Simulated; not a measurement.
# LaO6Ba2Ru, a composed functional: a self-consistent calculation at fixed positions

Program: an electronic-structure code (development build), plane waves with its own PAW datasets. The cell is strained, with displaced atoms. It was generated, and needn't be a real material.

## Input

Lengths are in Å, energies in eV and positions fractional. Keys for the starting density, mixing and convergence are left out.

```yaml
crystal:
  lattice:
    - [2.899062, 3.153304, 4.121017]
    - [2.905683, -2.998054, 4.023368]
    - [5.988426, -0.003456, -0.095239]
  atoms:
    - { symbol: La, position: [0.51657, 0.483898, 0.984383] }
    - { symbol: O, position: [0.208267, 0.755307, 0.283433] }
    - { symbol: O, position: [0.782505, 0.246698, 0.716507] }
    - { symbol: O, position: [0.8006, 0.22438, 0.26536] }
    - { symbol: O, position: [0.168476, 0.760794, 0.778486] }
    - { symbol: Ba, position: [0.727016, 0.727734, 0.280863] }
    - { symbol: Ba, position: [0.232809, 0.254943, 0.754404] }
    - { symbol: Ru, position: [0.98474, 0.037686, 0.482292] }
    - { symbol: O, position: [0.283554, 0.198045, 0.269107] }
    - { symbol: O, position: [0.753408, 0.800506, 0.739091] }
kpoints:
  mp_grid: { grid: [2, 2, 2], shift: [0, 0, 0] }
magnetization:
  spin_polarized: false
scf:
  occupations: { method: fermi_dirac }
hamiltonian:
  pseudopotentials: { kind: paw }
  xc:
    exchange: pbe
    correlation: pbe
    exx: [{ coeff: 0.184, omega: 1.118 }, { coeff: 0.039 }]
basis:
  ecutwfc: 420
```

## Result

The hybrid ran on the mesh above. Its free energy and density were then corrected to a 4×4×4 mesh, by adding the change that a PBE run showed between the two meshes.

- Free energy: -27447.2722 eV per cell, -2744.7272 eV per atom (its zero depends on the PAW datasets)
- Valence electrons: 83
- k-points at the start of the run: 8
- Spin: not polarised

Electrons near each atom are the smooth valence density's integral over a sphere (radii in Å: La 1.40, O 0.95, Ba 1.40, Ru 1.40). The spheres may overlap, only waves up to 11 Å⁻¹ are summed, and the values aren't ionic charges.

| Atom | Electrons |
|---|---|
| La 1 | 8.57 |
| O 2 | 5.62 |
| O 3 | 5.77 |
| O 4 | 5.83 |
| O 5 | 5.63 |
| Ba 6 | 7.37 |
| Ba 7 | 7.36 |
| Ru 8 | 16.26 |
| O 9 | 5.74 |
| O 10 | 5.70 |

Long-wave Fourier components of the smooth valence density, as the integral over the cell of the density times exp(-iG·r), in electrons:

| h k l | d, Å | Re | Im |
|---|---|---|---|
| 1 0 0 | 5.011 | 11.2 | 2.43 |
| 0 0 1 | 4.931 | -9.37 | -0.54 |
| 0 1 0 | 4.845 | 9.12 | -3.44 |
| 1 1 1 | 4.755 | -10.0 | 1.26 |
| 0 1 1 | 4.290 | -17.4 | 0.71 |
| 1 0 1 | 4.287 | -18.2 | -1.46 |
| 1 1 0 | 4.116 | 17.3 | -0.76 |
| 1 -1 0 | 3.074 | 11.8 | 1.00 |
| 1 0 -1 | 3.050 | -11.0 | -3.17 |
| 1 1 2 | 2.992 | 11.4 | 0.78 |
| 0 1 -1 | 2.973 | -11.1 | 4.07 |
| 2 1 1 | 2.965 | -12.9 | -3.85 |
| 1 2 1 | 2.896 | -10.8 | -0.53 |
| 1 -1 -1 | 2.634 | -3.12 | -3.74 |

This state isn't known to be the ground state.
